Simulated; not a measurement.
# P6Sr2, r2SCAN0: a self-consistent calculation at fixed positions

Program: an electronic-structure code (development build), plane waves with its own PAW datasets. The cell matches entry 1531295 of the Crystallography Open Database, at 0.973 times its volume per atom.

## Input

Lengths are in Å, energies in eV and positions fractional. Keys for the starting density, mixing and convergence are left out.

```yaml
crystal:
  lattice:
    - [4.558391, 3.611431, 0.0]
    - [4.558391, -3.611431, 0.0]
    - [2.244092, 0.0, -5.173394]
  atoms:
    - { symbol: P, position: [0.0105, 0.0105, 0.6906] }
    - { symbol: P, position: [0.9895, 0.9895, 0.3094] }
    - { symbol: Sr, position: [0.3382, 0.3382, 0.8523] }
    - { symbol: Sr, position: [0.6618, 0.6618, 0.1477] }
    - { symbol: P, position: [0.3964, 0.8844, 0.6795] }
    - { symbol: P, position: [0.1156, 0.6036, 0.3205] }
    - { symbol: P, position: [0.6036, 0.1156, 0.3205] }
    - { symbol: P, position: [0.8844, 0.3964, 0.6795] }
kpoints:
  mp_grid: { grid: [2, 2, 2], shift: [0, 0, 0] }
magnetization:
  spin_polarized: false
scf:
  occupations: { method: methfessel_paxton, width: 0.124 }
hamiltonian:
  pseudopotentials: { kind: paw }
  xc: r2scan0
basis:
  ecutwfc: 500
```

## Result

The hybrid ran on the mesh above. Its free energy and density were then corrected to a 4×4×4 mesh, by adding the change that an r2SCAN run showed between the two meshes.

- Free energy: -11669.6544 eV per cell, -1458.7068 eV per atom (its zero depends on the PAW datasets)
- Valence electrons: 50
- k-points at the start of the run: 6
- Spin: not polarised

Electrons near each atom are the smooth valence density's integral over a sphere (radii in Å: P 1.39, Sr 1.40). The spheres may overlap, only waves up to 11 Å⁻¹ are summed, and the values aren't ionic charges.

| Atom | Electrons |
|---|---|
| P 1 | 4.86 |
| P 2 | 4.86 |
| Sr 3 | 8.05 |
| Sr 4 | 8.05 |
| P 5 | 4.79 |
| P 6 | 4.79 |
| P 7 | 4.79 |
| P 8 | 4.79 |

Long-wave Fourier components of the smooth valence density, as its integral over the cell times exp(-iG·r), in electrons:

| h k l | d, Å | Re | Im |
|---|---|---|---|
| 0 1 0 | 5.467 | -1.03 | 0.00 |
| 1 0 0 | 5.467 | -1.03 | 0.00 |
| 0 0 1 | 5.173 | 0.11 | 0.00 |
| 0 1 1 | 4.367 | 2.86 | 0.00 |
| 1 0 1 | 4.367 | 2.86 | 0.00 |
| 1 1 0 | 4.182 | -2.09 | 0.00 |
| 1 1 1 | 4.161 | -2.37 | 0.00 |
| 1 -1 0 | 3.611 | 6.01 | 0.00 |
| 0 1 -1 | 3.348 | -11.8 | 0.00 |
| 1 0 -1 | 3.348 | -11.8 | 0.00 |
| 1 -1 1 | 2.961 | 7.22 | 0.00 |
| 1 -1 -1 | 2.961 | 7.22 | 0.00 |
| 1 2 1 | 2.773 | 4.57 | 0.00 |
| 2 1 1 | 2.773 | 4.57 | 0.00 |

This state isn't known to be the ground state.
